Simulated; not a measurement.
# S6Tl4Sn2, r2SCAN: a self-consistent calculation at fixed positions

Program: an electronic-structure code (development build), plane waves with its own PAW datasets. The cell is strained, with displaced atoms. It was generated, and needn't be a real material.

## Input

Lengths are in Å, energies in eV and positions fractional. Keys for the starting density, mixing and convergence are left out.

```yaml
crystal:
  lattice:
    - [0.091168, 3.8527, 0.031152]
    - [11.262659, -1.652453, -0.00371]
    - [0.502954, -0.047458, -7.159011]
  atoms:
    - { symbol: S, position: [0.114842, 0.177827, 0.994857] }
    - { symbol: S, position: [0.895407, 0.833232, 0.023692] }
    - { symbol: Tl, position: [0.474455, 0.997227, 0.746483] }
    - { symbol: Tl, position: [0.512665, 0.980097, 0.264336] }
    - { symbol: Tl, position: [0.323424, 0.665713, 0.801818] }
    - { symbol: Tl, position: [0.698818, 0.317467, 0.182331] }
    - { symbol: Sn, position: [0.123326, 0.299682, 0.704226] }
    - { symbol: Sn, position: [0.835974, 0.708933, 0.30673] }
    - { symbol: S, position: [0.143324, 0.190683, 0.438408] }
    - { symbol: S, position: [0.885023, 0.81871, 0.532031] }
    - { symbol: S, position: [0.727914, 0.427404, 0.715708] }
    - { symbol: S, position: [0.299225, 0.568725, 0.307344] }
kpoints:
  mp_grid: { grid: [5, 2, 3], shift: [0.0, 0.5, 0.0] }
magnetization:
  spin_polarized: false
scf:
  occupations: { method: gaussian, width: 0.0324 }
  lower_state_search: "off"
hamiltonian:
  pseudopotentials: { kind: paw }
  xc: r2scan
basis:
  ecutwfc: 500
```

## Result

- Free energy: -63351.0779 eV per cell, -5279.2565 eV per atom (its zero depends on the PAW datasets)
- Energy extrapolated to zero smearing: -63351.0779 eV per cell
- Valence electrons: 116
- k-points at the start of the run: 15
- Spin: not polarised

Electrons near each atom are the smooth valence density's integral over a sphere (radii in Å: S 1.32, Tl 1.40, Sn 1.40). The spheres may overlap, only waves up to 11 Å⁻¹ are summed, and the values aren't ionic charges.

| Atom | Electrons |
|---|---|
| S 1 | 5.32 |
| S 2 | 5.33 |
| Tl 3 | 11.15 |
| Tl 4 | 11.19 |
| Tl 5 | 11.15 |
| Tl 6 | 11.23 |
| Sn 7 | 12.44 |
| Sn 8 | 12.59 |
| S 9 | 5.33 |
| S 10 | 5.58 |
| S 11 | 5.43 |
| S 12 | 5.28 |

Long-wave Fourier components of the smooth valence density, as the integral over the cell of the density times exp(-iG·r), in electrons:

| h k l | d, Å | Re | Im |
|---|---|---|---|
| 0 1 0 | 11.271 | 5.26 | 0.86 |
| 0 0 1 | 7.159 | -3.25 | -0.71 |
| 0 1 1 | 6.243 | 7.73 | -4.97 |
| 0 1 -1 | 5.861 | -6.16 | -0.29 |
| 0 2 0 | 5.636 | -16.8 | 3.69 |
| 0 2 1 | 4.586 | -1.77 | 3.26 |
| 0 2 -1 | 4.286 | 1.32 | -2.33 |
| 1 0 0 | 3.825 | -2.66 | 0.87 |
| 1 -1 0 | 3.764 | -4.81 | 3.24 |
| 0 3 0 | 3.757 | 31.6 | 6.20 |
| 0 0 2 | 3.579 | -35.6 | 2.00 |
| 1 1 0 | 3.496 | -16.4 | -3.66 |
| 0 1 2 | 3.482 | -13.3 | -0.25 |
| 0 3 1 | 3.426 | 0.47 | 4.40 |

This state isn't known to be the ground state.
